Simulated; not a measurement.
# Ge2Cs2H4O8, a composed functional: a self-consistent calculation at fixed positions

Program: an electronic-structure code (development build), plane waves with its own PAW datasets. The cell is a known structure type with other elements put in, then strained and with its atoms displaced. It was generated, and needn't be a real material.

## Input

Lengths are in Å, energies in eV and positions fractional. Keys for the starting density, mixing and convergence are left out.

```yaml
crystal:
  lattice:
    - [-0.070213, 5.398199, 4.030922]
    - [0.142661, -5.312006, 3.909321]
    - [5.691507, -0.153493, -3.917116]
  atoms:
    - { symbol: Ge, position: [0.999894, 0.99956, 0.998834] }
    - { symbol: Ge, position: [0.752058, 0.251709, 0.500534] }
    - { symbol: Cs, position: [0.486519, 0.485233, 0.99904] }
    - { symbol: Cs, position: [0.237716, 0.737649, 0.499681] }
    - { symbol: H, position: [0.004276, 0.647969, 0.916368] }
    - { symbol: H, position: [0.72379, 0.083205, 0.079901] }
    - { symbol: H, position: [0.837765, 0.977553, 0.582884] }
    - { symbol: H, position: [0.398466, 0.258969, 0.420965] }
    - { symbol: O, position: [0.216482, 0.273147, 0.241949] }
    - { symbol: O, position: [0.033236, 0.979189, 0.76096] }
    - { symbol: O, position: [0.729301, 0.284308, 0.257957] }
    - { symbol: O, position: [0.024006, 0.469421, 0.740421] }
    - { symbol: O, position: [0.02362, 0.787194, 0.056598] }
    - { symbol: O, position: [0.729592, 0.967727, 0.943296] }
    - { symbol: O, position: [0.720852, 0.978408, 0.442958] }
    - { symbol: O, position: [0.532382, 0.273673, 0.554166] }
kpoints:
  mp_grid: { grid: [3, 3, 3], shift: [0.5, 0.5, 0.5] }
magnetization:
  spin_polarized: false
scf:
  occupations: { method: fermi_dirac }
  lower_state_search: "off"
hamiltonian:
  pseudopotentials: { kind: paw }
  xc: { exchange: r2scan, correlation: pbesol }
basis:
  ecutwfc: 500
```

## Result

- Free energy: -24630.6111 eV per cell, -1539.4132 eV per atom (its zero depends on the PAW datasets)
- Energy extrapolated to zero smearing: -24630.3717 eV per cell
- Valence electrons: 98
- k-points at the start of the run: 14
- Spin: not polarised

Electrons near each atom are the smooth valence density's integral over a sphere (radii in Å: Ge 1.40, Cs 1.40, H 0.66, O 0.95). The spheres may overlap, only waves up to 11 Å⁻¹ are summed, and the values aren't ionic charges.

| Atom | Electrons |
|---|---|
| Ge 1 | 16.13 |
| Ge 2 | 15.82 |
| Cs 3 | 6.70 |
| Cs 4 | 6.70 |
| H 5 | 0.89 |
| H 6 | 0.91 |
| H 7 | 1.02 |
| H 8 | 1.08 |
| O 9 | 5.68 |
| O 10 | 5.72 |
| O 11 | 5.72 |
| O 12 | 5.70 |
| O 13 | 6.04 |
| O 14 | 5.99 |
| O 15 | 6.01 |
| O 16 | 6.00 |

Long-wave Fourier components of the smooth valence density, as its integral over the cell times exp(-iG·r), in electrons:

| h k l | d, Å | Re | Im |
|---|---|---|---|
| 0 0 1 | 5.724 | 0.02 | 0.09 |
| 1 0 -1 | 5.637 | 15.5 | -16.1 |
| 0 1 0 | 5.616 | 15.7 | -16.3 |
| 1 0 0 | 5.597 | 16.6 | 15.6 |
| 0 1 -1 | 5.437 | 16.5 | 15.6 |
| 1 -1 0 | 5.351 | 0.32 | 0.03 |
| 1 -1 -1 | 3.988 | 32.0 | -0.19 |
| 1 1 -1 | 3.969 | 0.28 | 0.26 |
| 1 -1 1 | 3.834 | 31.2 | -0.01 |
| 0 1 1 | 3.322 | 2.12 | 17.0 |
| 1 0 -2 | 3.296 | 1.79 | 16.7 |
| 1 1 0 | 3.291 | 27.0 | 19.7 |
| 1 0 1 | 3.272 | 16.9 | -1.82 |
| 1 1 -2 | 3.233 | 26.8 | 19.6 |

This state isn't known to be the ground state.
